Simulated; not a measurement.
# Bi4Ce2Au2, PBE: a self-consistent calculation at fixed positions

Program: an electronic-structure code (development build), plane waves with its own PAW datasets. The cell is strained, with displaced atoms. It was generated, and needn't be a real material.

## Input

Lengths are in Å, energies in eV and positions fractional. Keys for the starting density, mixing and convergence are left out.

```yaml
crystal:
  lattice:
    - [4.742064, 0.015431, -0.07544]
    - [0.015431, 4.649397, -0.102229]
    - [-0.161985, -0.219508, 9.29465]
  atoms:
    - { symbol: Bi, position: [0.326503, 0.254838, 0.843728] }
    - { symbol: Bi, position: [0.656261, 0.766666, 0.144412] }
    - { symbol: Ce, position: [0.683873, 0.730918, 0.781636] }
    - { symbol: Ce, position: [0.203229, 0.16729, 0.219064] }
    - { symbol: Bi, position: [0.786121, 0.312444, 0.461576] }
    - { symbol: Bi, position: [0.22563, 0.642986, 0.501057] }
    - { symbol: Au, position: [0.756335, 0.235454, 0.972124] }
    - { symbol: Au, position: [0.238411, 0.710491, 0.004723] }
kpoints:
  mp_grid: { grid: [4, 4, 2], shift: [0.5, 0.0, 0.5] }
magnetization:
  spin_polarized: false
scf:
  occupations: { method: fermi_dirac }
  lower_state_search: "off"
hamiltonian:
  pseudopotentials: { kind: paw }
  xc: pbe
basis:
  ecutwfc: 420
```

## Result

- Free energy: -89033.9237 eV per cell, -11129.2405 eV per atom (its zero depends on the PAW datasets)
- Energy extrapolated to zero smearing: -89033.7036 eV per cell
- Valence electrons: 122
- k-points at the start of the run: 16
- Spin: not polarised

Electrons near each atom are the smooth valence density's integral over a sphere (radii in Å: Bi 1.40, Ce 1.40, Au 1.40). The spheres may overlap, only waves up to 11 Å⁻¹ are summed, and the values aren't ionic charges.

| Atom | Electrons |
|---|---|
| Bi 1 | 13.35 |
| Bi 2 | 13.25 |
| Ce 3 | 9.49 |
| Ce 4 | 9.47 |
| Bi 5 | 13.03 |
| Bi 6 | 13.01 |
| Au 7 | 18.30 |
| Au 8 | 18.34 |

Long-wave Fourier components of the smooth valence density, as its integral over the cell times exp(-iG·r), in electrons:

| h k l | d, Å | Re | Im |
|---|---|---|---|
| 0 0 1 | 9.284 | 28.7 | -0.03 |
| 1 0 0 | 4.740 | -6.43 | -1.10 |
| 0 1 0 | 4.646 | -9.80 | -1.08 |
| 0 0 2 | 4.642 | 29.5 | 8.97 |
| 1 0 -1 | 4.279 | -10.0 | 5.37 |
| 0 1 -1 | 4.232 | 4.59 | 6.11 |
| 1 0 1 | 4.166 | -7.47 | -4.34 |
| 0 1 1 | 4.081 | 13.8 | -2.22 |
| 1 0 -2 | 3.373 | 6.79 | -0.89 |
| 0 1 -2 | 3.361 | -34.3 | 4.14 |
| 1 1 0 | 3.327 | 14.3 | -0.51 |
| 1 -1 0 | 3.309 | -16.5 | 8.94 |
| 1 0 2 | 3.263 | 8.76 | 0.19 |
| 0 1 2 | 3.212 | 9.00 | -2.46 |

This state isn't known to be the ground state.
